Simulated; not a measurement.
# Sn4, a composed functional: a self-consistent calculation at fixed positions

Program: an electronic-structure code (development build), plane waves with its own PAW datasets. The cell is disordered. It was generated, and needn't be a real material.

## Input

Lengths are in Å, energies in eV and positions fractional. Keys for the starting density, mixing and convergence are left out.

```yaml
crystal:
  lattice:
    - [4.301197, -0.058632, -0.033381]
    - [0.818176, 4.182696, 0.476728]
    - [0.455367, -0.036578, 3.973421]
  atoms:
    - { symbol: Sn, position: [0.574088, 0.238855, 0.069897] }
    - { symbol: Sn, position: [0.986937, 0.116401, 0.538897] }
    - { symbol: Sn, position: [0.98829, 0.675008, 0.06875] }
    - { symbol: Sn, position: [0.491725, 0.657463, 0.524304] }
kpoints:
  mp_grid: { grid: [4, 4, 5], shift: [0.5, 0.0, 0.0] }
magnetization:
  spin_polarized: false
scf:
  occupations: { method: fermi_dirac, width: 0.1488 }
  lower_state_search: "off"
hamiltonian:
  pseudopotentials: { kind: paw }
  xc: { exchange: pbe, correlation: pbe }
basis:
  ecutwfc: 420
```

## Result

- Free energy: -24089.4453 eV per cell, -6022.3613 eV per atom (its zero depends on the PAW datasets)
- Energy extrapolated to zero smearing: -24089.3774 eV per cell
- Valence electrons: 56
- k-points at the start of the run: 40
- Spin: not polarised

Electrons near each atom are the smooth valence density's integral over a sphere (radii in Å: Sn 1.40). The spheres may overlap, only waves up to 11 Å⁻¹ are summed, and the values aren't ionic charges.

| Atom | Electrons |
|---|---|
| Sn 1 | 12.83 |
| Sn 2 | 12.79 |
| Sn 3 | 12.77 |
| Sn 4 | 12.78 |

Long-wave Fourier components of the smooth valence density, as its integral over the cell times exp(-iG·r), in electrons:

| h k l | d, Å | Re | Im |
|---|---|---|---|
| 1 0 0 | 4.218 | 1.04 | 5.69 |
| 0 1 0 | 4.197 | -1.95 | 0.62 |
| 0 0 1 | 3.954 | -1.45 | -4.48 |
| 1 1 0 | 3.257 | 10.9 | 3.20 |
| 0 1 1 | 3.045 | -4.49 | -0.12 |
| 1 0 1 | 3.018 | 2.68 | 4.07 |
| 1 0 -1 | 2.768 | -0.71 | 2.98 |
| 1 -1 0 | 2.756 | 2.23 | -1.46 |
| 0 1 -1 | 2.736 | -3.83 | -3.97 |
| 1 1 1 | 2.722 | -3.44 | 24.8 |
| 1 1 -1 | 2.348 | -15.9 | 16.9 |
| 1 -1 -1 | 2.275 | -5.64 | -23.3 |
| 1 -1 1 | 2.247 | -18.3 | -15.4 |
| 2 0 0 | 2.109 | 19.9 | -2.16 |

This state isn't known to be the ground state.
